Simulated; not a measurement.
# Sm2Cs2Cd2Se6, a composed functional: a self-consistent calculation at fixed positions

Program: an electronic-structure code (development build), plane waves with its own PAW datasets. The cell is a slab in vacuum. It was generated, and needn't be a real material.

## Input

Lengths are in Å, energies in eV and positions fractional. Keys for the starting density, mixing and convergence are left out.

```yaml
crystal:
  lattice:
    - [11.472916, 0.0, 0.0]
    - [-0.102214, -8.499205, 0.0]
    - [0.0, 0.0, 20.69072262]
  atoms:
    - { symbol: Sm, position: [0.994129, 0.052701, 0.50245915] }
    - { symbol: Sm, position: [0.48942, 0.061235, 0.50115007] }
    - { symbol: Cs, position: [0.748887, 0.553695, 0.45156039] }
    - { symbol: Cs, position: [0.234979, 0.576731, 0.55533261] }
    - { symbol: Cd, position: [0.737757, 0.206618, 0.58918786] }
    - { symbol: Cd, position: [0.238766, 0.920656, 0.41081214] }
    - { symbol: Se, position: [0.938708, 0.348956, 0.57634772] }
    - { symbol: Se, position: [0.442974, 0.785035, 0.42365804] }
    - { symbol: Se, position: [0.049698, 0.783299, 0.42518242] }
    - { symbol: Se, position: [0.531708, 0.356337, 0.5744897] }
    - { symbol: Se, position: [0.745051, 0.955444, 0.51477089] }
    - { symbol: Se, position: [0.249773, 0.175715, 0.48841511] }
kpoints:
  mp_grid: { grid: [2, 2, 1], shift: [0.5, 0.0, 0.0] }
magnetization:
  spin_polarized: false
scf:
  occupations: { method: fermi_dirac }
  lower_state_search: "off"
hamiltonian:
  pseudopotentials: { kind: paw }
  xc: { exchange: { rpbe: 0.89, rpw86: 0.11 }, correlation: pbe }
efield:
  axis: 3
  dipole_correction: true
  amplitude: -0.055
basis:
  ecutwfc: 420
```

## Result

- Free energy: -77297.8642 eV per cell, -6441.4887 eV per atom (its zero depends on the PAW datasets)
- Energy extrapolated to zero smearing: -77297.1265 eV per cell
- Valence electrons: 186
- k-points at the start of the run: 2
- Spin: not polarised

Electrons near each atom are the smooth valence density's integral over a sphere (radii in Å: Sm 1.40, Cs 1.40, Cd 1.40, Se 1.40). The spheres may overlap, only waves up to 11 Å⁻¹ are summed, and the values aren't ionic charges.

| Atom | Electrons |
|---|---|
| Sm 1 | 13.59 |
| Sm 2 | 13.59 |
| Cs 3 | 6.68 |
| Cs 4 | 6.68 |
| Cd 5 | 18.70 |
| Cd 6 | 18.76 |
| Se 7 | 14.94 |
| Se 8 | 14.94 |
| Se 9 | 15.02 |
| Se 10 | 14.89 |
| Se 11 | 15.00 |
| Se 12 | 14.98 |

Long-wave Fourier components of the smooth valence density, as its integral over the cell times exp(-iG·r), in electrons:

| h k l | d, Å | Re | Im |
|---|---|---|---|
| 0 0 1 | 20.691 | -170 | 1.03 |
| 1 0 0 | 11.472 | -0.49 | -1.73 |
| 0 0 2 | 10.345 | 126 | -1.84 |
| 1 0 1 | 10.033 | -26.3 | 0.14 |
| 1 0 -1 | 10.033 | 27.2 | 2.84 |
| 0 1 0 | 8.499 | 44.1 | -17.2 |
| 0 1 1 | 7.862 | -4.98 | 0.12 |
| 0 1 -1 | 7.862 | -80.0 | 33.0 |
| 1 0 2 | 7.683 | 44.5 | 1.45 |
| 1 0 -2 | 7.683 | -45.3 | -3.21 |
| 0 0 3 | 6.897 | -68.9 | 2.31 |
| 1 -1 0 | 6.869 | -24.8 | -14.6 |
| 1 1 0 | 6.790 | 26.7 | -8.11 |
| 0 1 2 | 6.567 | -25.2 | 12.6 |

This state isn't known to be the ground state.
